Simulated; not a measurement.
# BPd3Nd, PBE: a self-consistent calculation at fixed positions

Program: an electronic-structure code (development build), plane waves with its own PAW datasets. The cell is strained, with displaced atoms. It was generated, and needn't be a real material.

## Input

Lengths are in Å, energies in eV and positions fractional. Keys for the starting density, mixing and convergence are left out.

```yaml
crystal:
  lattice:
    - [4.324749, 0.001251, 0.025855]
    - [0.001251, 4.269351, 0.009804]
    - [0.025855, 0.009804, 4.286313]
  atoms:
    - { symbol: B, position: [0.474468, 0.580554, 0.469048] }
    - { symbol: Pd, position: [0.014987, 0.499254, 0.561854], spin: 1.0 }
    - { symbol: Pd, position: [0.510051, 0.970553, 0.483824], spin: -1.0 }
    - { symbol: Pd, position: [0.530818, 0.492047, 0.941673], spin: 1.0 }
    - { symbol: Nd, position: [0.967761, 0.021426, 0.97214], spin: -3.0 }
kpoints:
  mp_grid: { grid: [4, 4, 4], shift: [0.0, 0.5, 0.5] }
magnetization:
  spin_polarized: true
scf:
  occupations: { method: fermi_dirac, width: 0.0372 }
hamiltonian:
  pseudopotentials: { kind: paw }
  xc: pbe
basis:
  ecutwfc: 420
```

## Result

- Free energy: -28405.8639 eV per cell, -5681.1728 eV per atom (its zero depends on the PAW datasets)
- Energy extrapolated to zero smearing: -28405.8544 eV per cell
- Valence electrons: 71
- k-points at the start of the run: 32
- Spin: collinear
- Total spin moment of the cell: about -3.3 μB

Electrons near each atom are the smooth valence density's integral over a sphere (radii in Å: B 1.15, Pd 1.40, Nd 1.40). The spheres may overlap, only waves up to 11 Å⁻¹ are summed, and the values aren't ionic charges. The spin moments are the program's own, from other spheres that don't overlap.

| Atom | Electrons | Spin moment, μB |
|---|---|---|
| B 1 | 3.87 | 0.00 |
| Pd 2 | 17.58 | 0.01 |
| Pd 3 | 17.80 | 0.01 |
| Pd 4 | 17.58 | 0.01 |
| Nd 5 | 11.69 | -3.12 |

Long-wave Fourier components of the smooth valence density, as its integral over the cell times exp(-iG·r), in electrons:

| h k l | d, Å | Re | Im |
|---|---|---|---|
| 1 0 0 | 4.324 | -7.04 | 3.89 |
| 0 0 1 | 4.286 | -7.00 | 10.4 |
| 0 1 0 | 4.269 | -7.19 | 1.63 |
| 1 0 1 | 3.063 | -2.77 | 6.97 |
| 1 1 0 | 3.039 | -3.81 | -2.13 |
| 1 -1 0 | 3.037 | -4.33 | 4.39 |
| 0 1 1 | 3.032 | -3.14 | -12.7 |
| 1 0 -1 | 3.026 | -1.59 | 1.05 |
| 0 1 -1 | 3.018 | -4.66 | 4.19 |
| 1 1 1 | 2.493 | 31.7 | 1.26 |
| 1 -1 1 | 2.484 | 31.7 | -3.17 |
| 1 -1 -1 | 2.472 | 30.4 | -5.86 |
| 1 1 -1 | 2.466 | 31.5 | -1.68 |
| 2 0 0 | 2.162 | 28.0 | -3.98 |

This state isn't known to be the ground state. An open f shell has many self-consistent states, and a run often ends in a higher one.
